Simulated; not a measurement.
# Cd2, r2SCAN: a self-consistent calculation at fixed positions

Program: an electronic-structure code (development build), plane waves with its own PAW datasets. The cell is a known structure type with other elements put in, at an estimated volume. It was generated, and needn't be a real material.

## Input

Lengths are in Å, energies in eV and positions fractional. Keys for the starting density, mixing and convergence are left out.

```yaml
crystal:
  lattice:
    - [1.87939131, 3.24250258, 0.01104429]
    - [-1.89745187, 3.25292965, 0.00994198]
    - [0.00179012, 0.01967318, 6.11356861]
  atoms:
    - { symbol: Cd, position: [0.385268, 0.126578, 0.180523] }
    - { symbol: Cd, position: [0.625153, 0.723408, 0.839916] }
kpoints:
  mp_grid: { grid: [6, 6, 3], shift: [0.0, 0.0, 0.0] }
magnetization:
  spin_polarized: false
scf:
  occupations: { method: fermi_dirac, width: 0.0798 }
  lower_state_search: "off"
hamiltonian:
  pseudopotentials: { kind: paw }
  xc: r2scan
basis:
  ecutwfc: 500
```

## Result

- Free energy: -16534.8012 eV per cell, -8267.4006 eV per atom (its zero depends on the PAW datasets)
- Energy extrapolated to zero smearing: -16534.7901 eV per cell
- Valence electrons: 40
- k-points at the start of the run: 56
- Spin: not polarised

Electrons near each atom are the smooth valence density's integral over a sphere (radii in Å: Cd 1.40). The spheres may overlap, only waves up to 11 Å⁻¹ are summed, and the values aren't ionic charges.

| Atom | Electrons |
|---|---|
| Cd 1 | 18.70 |
| Cd 2 | 18.70 |

Long-wave Fourier components of the smooth valence density, as its integral over the cell times exp(-iG·r), in electrons:

| h k l | d, Å | Re | Im |
|---|---|---|---|
| 0 0 1 | 6.114 | 17.2 | -1.10 |
| 0 1 0 | 3.273 | 7.56 | 3.85 |
| 1 0 0 | 3.257 | -20.6 | 0.68 |
| 1 1 0 | 3.248 | -22.3 | -10.5 |
| 0 0 2 | 3.057 | -14.5 | 1.87 |
| 0 1 1 | 2.889 | -16.6 | -7.17 |
| 0 1 -1 | 2.882 | 22.1 | 13.1 |
| 1 0 1 | 2.879 | -24.8 | 2.41 |
| 1 1 1 | 2.876 | 0.23 | 0.09 |
| 1 0 -1 | 2.870 | 6.46 | 0.20 |
| 1 1 -1 | 2.860 | -19.4 | -10.7 |
| 0 1 2 | 2.237 | -19.1 | -6.83 |
| 1 0 2 | 2.233 | -3.85 | 0.63 |
| 1 1 2 | 2.233 | 17.6 | 5.65 |

This state isn't known to be the ground state.
